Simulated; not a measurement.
# Na2Pd2Se2, r2SCAN: a self-consistent calculation at fixed positions

Program: an electronic-structure code (development build), plane waves with its own PAW datasets. The cell is a known structure type with other elements put in, at an estimated volume. It was generated, and needn't be a real material.

## Input

Lengths are in Å, energies in eV and positions fractional. Keys for the starting density, mixing and convergence are left out.

```yaml
crystal:
  lattice:
    - [3.09531554, 3.72604289, 0.0]
    - [3.09531554, -3.72604289, 0.0]
    - [0.0, 0.0, -5.92883636]
  atoms:
    - { symbol: Na, position: [0.3721, 0.6279, 0.75] }
    - { symbol: Na, position: [0.6279, 0.3721, 0.25] }
    - { symbol: Pd, position: [0.0, 0.0, 0.0] }
    - { symbol: Pd, position: [0.0, 0.0, 0.5] }
    - { symbol: Se, position: [0.8036, 0.1964, 0.75] }
    - { symbol: Se, position: [0.1964, 0.8036, 0.25] }
kpoints:
  mp_grid: { grid: [4, 4, 3], shift: [0.5, 0.5, 0.5] }
magnetization:
  spin_polarized: false
scf:
  occupations: { method: fermi_dirac }
  lower_state_search: "off"
hamiltonian:
  pseudopotentials: { kind: paw }
  xc: r2scan
basis:
  ecutwfc: 500
```

## Result

- Free energy: -27905.2007 eV per cell, -4650.8668 eV per atom (its zero depends on the PAW datasets)
- Energy extrapolated to zero smearing: -27905.1564 eV per cell
- Valence electrons: 86
- k-points at the start of the run: 12
- Spin: not polarised

Electrons near each atom are the smooth valence density's integral over a sphere (radii in Å: Na 1.40, Pd 1.40, Se 1.40). The spheres may overlap, only waves up to 11 Å⁻¹ are summed, and the values aren't ionic charges.

| Atom | Electrons |
|---|---|
| Na 1 | 8.21 |
| Na 2 | 8.21 |
| Pd 3 | 17.97 |
| Pd 4 | 17.97 |
| Se 5 | 15.95 |
| Se 6 | 15.95 |

Long-wave Fourier components of the smooth valence density, as its integral over the cell times exp(-iG·r), in electrons:

| h k l | d, Å | Re | Im |
|---|---|---|---|
| 0 1 0 | 4.762 | 28.3 | 0.00 |
| 1 0 0 | 4.762 | 28.3 | 0.00 |
| 1 -1 0 | 3.726 | 7.05 | 0.00 |
| 0 1 1 | 3.713 | 12.9 | 0.00 |
| 0 1 -1 | 3.713 | -12.9 | 0.00 |
| 1 0 1 | 3.713 | -12.9 | 0.00 |
| 1 0 -1 | 3.713 | 12.9 | 0.00 |
| 1 -1 1 | 3.155 | -27.4 | 0.00 |
| 1 -1 -1 | 3.155 | 27.4 | 0.00 |
| 1 1 0 | 3.095 | 59.4 | 0.00 |
| 0 0 2 | 2.964 | -11.8 | 0.00 |
| 0 1 2 | 2.517 | 22.1 | 0.00 |
| 0 1 -2 | 2.517 | 22.1 | 0.00 |
| 1 0 2 | 2.517 | 22.1 | 0.00 |

This state isn't known to be the ground state.
